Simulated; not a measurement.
# Fe2O2Cl2, r2SCAN +U: a self-consistent calculation at fixed positions

Program: an electronic-structure code (development build), plane waves with its own PAW datasets. The cell matches entry 1010309 of the Crystallography Open Database, at 1.012 times its volume per atom.

## Input

Lengths are in Å, energies in eV and positions fractional. Keys for the starting density, mixing and convergence are left out.

```yaml
crystal:
  lattice:
    - [3.76458403, 0.0, 0.0]
    - [0.0, 7.98091815, 0.0]
    - [0.0, 0.0, 3.31283395]
  atoms:
    - { symbol: Fe, position: [0.0, 0.097, 0.5] }
    - { symbol: Fe, position: [0.5, 0.903, 0.0] }
    - { symbol: O, position: [0.0, 0.917, 0.0] }
    - { symbol: O, position: [0.5, 0.083, 0.5] }
    - { symbol: Cl, position: [0.0, 0.305, 0.0] }
    - { symbol: Cl, position: [0.5, 0.695, 0.5] }
kpoints:
  mp_grid: { grid: [5, 3, 5], shift: [0.5, 0.0, 0.5] }
magnetization:
  spin_polarized: true
scf:
  occupations: { method: fermi_dirac }
hamiltonian:
  pseudopotentials: { kind: paw }
  xc: r2scan
  hubbard:
    projectors: all-electron-ortho-atomic
    sites: [{ species: Fe, l: d, u_eff: 3.05 }]
basis:
  ecutwfc: 500
```

## Result

- Free energy: -12276.0906 eV per cell, -2046.0151 eV per atom (its zero depends on the PAW datasets)
- Energy extrapolated to zero smearing: -12276.0904 eV per cell
- Valence electrons: 58
- k-points at the start of the run: 18
- Spin: collinear
- Total spin moment of the cell: about 10.0 μB

Electrons near each atom are the smooth valence density's integral over a sphere (radii in Å: Fe 1.40, O 0.95, Cl 1.28). The spheres may overlap, only waves up to 11 Å⁻¹ are summed, and the values aren't ionic charges. The spin moments are the program's own, from other spheres that don't overlap.

| Atom | Electrons | Spin moment, μB |
|---|---|---|
| Fe 1 | 15.77 | 3.86 |
| Fe 2 | 15.77 | 3.86 |
| O 3 | 5.80 | 0.41 |
| O 4 | 5.80 | 0.41 |
| Cl 5 | 6.28 | 0.23 |
| Cl 6 | 6.28 | 0.23 |

Long-wave Fourier components of the smooth valence density, as its integral over the cell times exp(-iG·r), in electrons:

| h k l | d, Å | Re | Im |
|---|---|---|---|
| 0 1 0 | 7.981 | 30.1 | 0.00 |
| 0 2 0 | 3.990 | 6.48 | 0.00 |
| 1 1 0 | 3.405 | 0.00 | -16.4 |
| 1 -1 0 | 3.405 | 0.00 | 16.4 |
| 0 1 1 | 3.060 | 0.00 | 10.6 |
| 0 1 -1 | 3.060 | 0.00 | 10.6 |
| 1 2 0 | 2.738 | 0.00 | -8.81 |
| 1 -2 0 | 2.738 | 0.00 | 8.81 |
| 0 3 0 | 2.660 | -0.34 | 0.00 |
| 0 2 1 | 2.549 | 0.00 | 29.2 |
| 0 2 -1 | 2.549 | 0.00 | 29.2 |
| 1 0 1 | 2.487 | -6.93 | 0.00 |
| 1 0 -1 | 2.487 | -6.93 | 0.00 |
| 1 1 1 | 2.374 | -10.7 | 0.00 |

This state isn't known to be the ground state.
